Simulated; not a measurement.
# Sn2Ba2O6, a composed functional: a self-consistent calculation at fixed positions

Program: an electronic-structure code (development build), plane waves with its own PAW datasets. The cell is disordered. It was generated, and needn't be a real material.

## Input

Lengths are in Å, energies in eV and positions fractional. Keys for the starting density, mixing and convergence are left out.

```yaml
crystal:
  lattice:
    - [6.724568, 0.320921, 0.596368]
    - [0.346399, 3.991548, 3.443577]
    - [-0.285588, -1.062898, 4.952544]
  atoms:
    - { symbol: Sn, position: [0.208868, 0.542467, 0.658841] }
    - { symbol: Sn, position: [0.306895, 0.149121, 0.490605] }
    - { symbol: Ba, position: [0.968352, 0.103278, 0.147443] }
    - { symbol: Ba, position: [0.643942, 0.763762, 0.9442] }
    - { symbol: O, position: [0.134388, 0.847038, 0.836471] }
    - { symbol: O, position: [0.918442, 0.413784, 0.550362] }
    - { symbol: O, position: [0.105828, 0.56808, 0.223103] }
    - { symbol: O, position: [0.733863, 0.712009, 0.466584] }
    - { symbol: O, position: [0.518428, 0.31774, 0.829129] }
    - { symbol: O, position: [0.325144, 0.517179, 0.062475] }
kpoints:
  mp_grid: { grid: [3, 4, 4], shift: [0.0, 0.5, 0.5] }
magnetization:
  spin_polarized: false
scf:
  occupations: { method: fermi_dirac }
  lower_state_search: "off"
hamiltonian:
  pseudopotentials: { kind: paw }
  xc:
    exchange: { pbe: { weight: 1.0, kappa: 0.603, mu: 0.1288 } }
    correlation: lda
basis:
  ecutwfc: 420
```

## Result

- Free energy: -27230.9643 eV per cell, -2723.0964 eV per atom (its zero depends on the PAW datasets)
- Energy extrapolated to zero smearing: -27230.9186 eV per cell
- Valence electrons: 84
- k-points at the start of the run: 24
- Spin: not polarised

Electrons near each atom are the smooth valence density's integral over a sphere (radii in Å: Sn 1.40, Ba 1.40, O 0.95). The spheres may overlap, only waves up to 11 Å⁻¹ are summed, and the values aren't ionic charges.

| Atom | Electrons |
|---|---|
| Sn 1 | 12.57 |
| Sn 2 | 12.53 |
| Ba 3 | 7.51 |
| Ba 4 | 7.46 |
| O 5 | 5.65 |
| O 6 | 5.48 |
| O 7 | 5.60 |
| O 8 | 5.50 |
| O 9 | 5.52 |
| O 10 | 5.65 |

Long-wave Fourier components of the smooth valence density, as the integral over the cell of the density times exp(-iG·r), in electrons:

| h k l | d, Å | Re | Im |
|---|---|---|---|
| 1 0 0 | 6.660 | 5.86 | -19.2 |
| 0 1 0 | 4.584 | -13.6 | 1.21 |
| 0 0 1 | 4.457 | -6.52 | 8.31 |
| 0 1 1 | 4.419 | 0.27 | 2.31 |
| 1 1 0 | 4.115 | -8.42 | 9.70 |
| 1 1 1 | 3.865 | 14.6 | 10.1 |
| 1 0 -1 | 3.818 | -8.73 | 10.7 |
| 1 0 1 | 3.600 | 1.21 | -0.93 |
| 1 -1 -1 | 3.523 | -2.21 | 12.0 |
| 1 -1 0 | 3.509 | 4.18 | 2.24 |
| 2 0 0 | 3.330 | -11.0 | -4.53 |
| 2 1 0 | 2.941 | 20.2 | -6.20 |
| 2 1 1 | 2.798 | 7.45 | -4.82 |
| 2 0 -1 | 2.753 | 6.02 | -4.62 |

This state isn't known to be the ground state.
